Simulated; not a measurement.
# Na8Tb2As2, a composed functional: a self-consistent calculation at fixed positions

Program: an electronic-structure code (development build), plane waves with its own PAW datasets. The cell is disordered. It was generated, and needn't be a real material.

## Input

Lengths are in Å, energies in eV and positions fractional. Keys for the starting density, mixing and convergence are left out.

```yaml
crystal:
  lattice:
    - [6.844581, -0.820541, 0.216203]
    - [-0.196606, 6.42155, 0.116285]
    - [0.654245, -0.394093, 6.321407]
  atoms:
    - { symbol: Na, position: [0.483266, 0.094547, 0.530077] }
    - { symbol: Na, position: [0.786448, 0.899123, 0.154368] }
    - { symbol: Na, position: [0.826989, 0.523521, 0.889954] }
    - { symbol: Na, position: [0.827564, 0.337372, 0.296376] }
    - { symbol: Na, position: [0.137378, 0.882988, 0.353943] }
    - { symbol: Na, position: [0.185932, 0.816812, 0.790673] }
    - { symbol: Na, position: [0.652317, 0.67038, 0.54299] }
    - { symbol: Na, position: [0.437661, 0.633472, 0.035895] }
    - { symbol: Tb, position: [0.243722, 0.444776, 0.460455] }
    - { symbol: Tb, position: [0.871052, 0.081732, 0.709258] }
    - { symbol: As, position: [0.208252, 0.188882, 0.080491] }
    - { symbol: As, position: [0.550137, 0.165825, 0.033144] }
kpoints:
  mp_grid: { grid: [3, 3, 3], shift: [0.5, 0.0, 0.0] }
magnetization:
  spin_polarized: false
scf:
  occupations: { method: fermi_dirac, width: 0.0176 }
  lower_state_search: "off"
hamiltonian:
  pseudopotentials: { kind: paw }
  xc:
    exchange: { pbe: { weight: 1.0, kappa: 1.27, mu: 0.147 } }
    correlation: pbe
basis:
  ecutwfc: 420
```

## Result

- Free energy: -41170.7649 eV per cell, -3430.8971 eV per atom (its zero depends on the PAW datasets)
- Energy extrapolated to zero smearing: -41170.6716 eV per cell
- Valence electrons: 140
- k-points at the start of the run: 14
- Spin: not polarised

Electrons near each atom are the smooth valence density's integral over a sphere (radii in Å: Na 1.40, Tb 1.40, As 1.40). The spheres may overlap, only waves up to 11 Å⁻¹ are summed, and the values aren't ionic charges.

| Atom | Electrons |
|---|---|
| Na 1 | 8.41 |
| Na 2 | 8.46 |
| Na 3 | 8.42 |
| Na 4 | 8.45 |
| Na 5 | 8.50 |
| Na 6 | 8.43 |
| Na 7 | 8.43 |
| Na 8 | 8.35 |
| Tb 9 | 16.94 |
| Tb 10 | 16.95 |
| As 11 | 14.11 |
| As 12 | 14.13 |

Long-wave Fourier components of the smooth valence density, as its integral over the cell times exp(-iG·r), in electrons:

| h k l | d, Å | Re | Im |
|---|---|---|---|
| 1 0 0 | 6.758 | 0.41 | -2.08 |
| 0 1 0 | 6.352 | 11.9 | -17.4 |
| 0 0 1 | 6.302 | 2.55 | -3.48 |
| 1 -1 0 | 5.001 | 5.96 | 6.44 |
| 1 0 1 | 4.955 | -18.2 | 12.5 |
| 0 1 -1 | 4.535 | 16.6 | -12.9 |
| 0 1 1 | 4.415 | 1.21 | -0.56 |
| 1 1 0 | 4.328 | 4.25 | 9.00 |
| 1 0 -1 | 4.327 | 3.95 | 0.12 |
| 1 -1 1 | 4.171 | -2.89 | -19.5 |
| 1 -1 -1 | 3.705 | 2.15 | -8.33 |
| 1 1 1 | 3.687 | -0.26 | 5.94 |
| 1 1 -1 | 3.459 | -2.59 | -18.1 |
| 2 0 0 | 3.379 | -24.4 | 2.01 |

This state isn't known to be the ground state.
